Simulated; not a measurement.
# Sn2Al2Sr2Mo, r2SCAN: a self-consistent calculation at fixed positions

Program: an electronic-structure code (development build), plane waves with its own PAW datasets. The cell is a crystal's, with a point defect. It was generated, and needn't be a real material.

## Input

Lengths are in Å, energies in eV and positions fractional. Keys for the starting density, mixing and convergence are left out.

```yaml
crystal:
  lattice:
    - [-0.006316, -0.002232, 4.799891]
    - [4.340117, 0.007584, -0.005704]
    - [2.190027, 9.616828, -2.407266]
  atoms:
    - { symbol: Sn, position: [0.382394, 0.654549, 0.720698] }
    - { symbol: Sn, position: [0.6422, 0.379015, 0.278754] }
    - { symbol: Al, position: [0.44357, 0.054428, 0.880937] }
    - { symbol: Al, position: [0.573961, 0.938082, 0.126525] }
    - { symbol: Sr, position: [0.000163, 0.509196, 0.99397] }
    - { symbol: Sr, position: [0.186306, 0.825356, 0.359985] }
    - { symbol: Mo, position: [0.798459, 0.197997, 0.626785] }
kpoints:
  mp_grid: { grid: [4, 4, 2], shift: [0.5, 0.0, 0.0] }
magnetization:
  spin_polarized: false
scf:
  occupations: { method: cold, width: 0.0623 }
  lower_state_search: "off"
hamiltonian:
  pseudopotentials: { kind: paw }
  xc: r2scan
basis:
  ecutwfc: 500
```

## Result

- Free energy: -25234.0860 eV per cell, -3604.8694 eV per atom (its zero depends on the PAW datasets)
- Energy extrapolated to zero smearing: -25234.0851 eV per cell
- Valence electrons: 68
- k-points at the start of the run: 16
- Spin: not polarised

Electrons near each atom are the smooth valence density's integral over a sphere (radii in Å: Sn 1.40, Al 1.40, Sr 1.40, Mo 1.40). The spheres may overlap, only waves up to 11 Å⁻¹ are summed, and the values aren't ionic charges.

| Atom | Electrons |
|---|---|
| Sn 1 | 12.27 |
| Sn 2 | 12.44 |
| Al 3 | 2.15 |
| Al 4 | 2.27 |
| Sr 5 | 8.03 |
| Sr 6 | 8.04 |
| Mo 7 | 12.03 |

Long-wave Fourier components of the smooth valence density, as its integral over the cell times exp(-iG·r), in electrons:

| h k l | d, Å | Re | Im |
|---|---|---|---|
| 0 0 1 | 9.612 | -6.97 | 2.64 |
| 0 0 2 | 4.806 | -15.2 | -3.52 |
| 1 0 -1 | 4.658 | -0.74 | -2.60 |
| 1 0 0 | 4.656 | -5.06 | 5.31 |
| 0 1 1 | 4.237 | -9.86 | 4.67 |
| 0 1 0 | 4.230 | -11.1 | -2.04 |
| 1 0 -2 | 3.843 | 7.68 | -0.55 |
| 1 0 1 | 3.840 | 7.44 | -3.50 |
| 0 1 2 | 3.599 | -2.20 | -2.90 |
| 0 1 -1 | 3.588 | -1.94 | 1.47 |
| 1 -1 -1 | 3.223 | 24.0 | 1.79 |
| 1 1 0 | 3.215 | 23.8 | -2.98 |
| 0 0 3 | 3.204 | 23.2 | 3.85 |
| 1 -1 -2 | 3.059 | -17.0 | -2.71 |

This state isn't known to be the ground state.
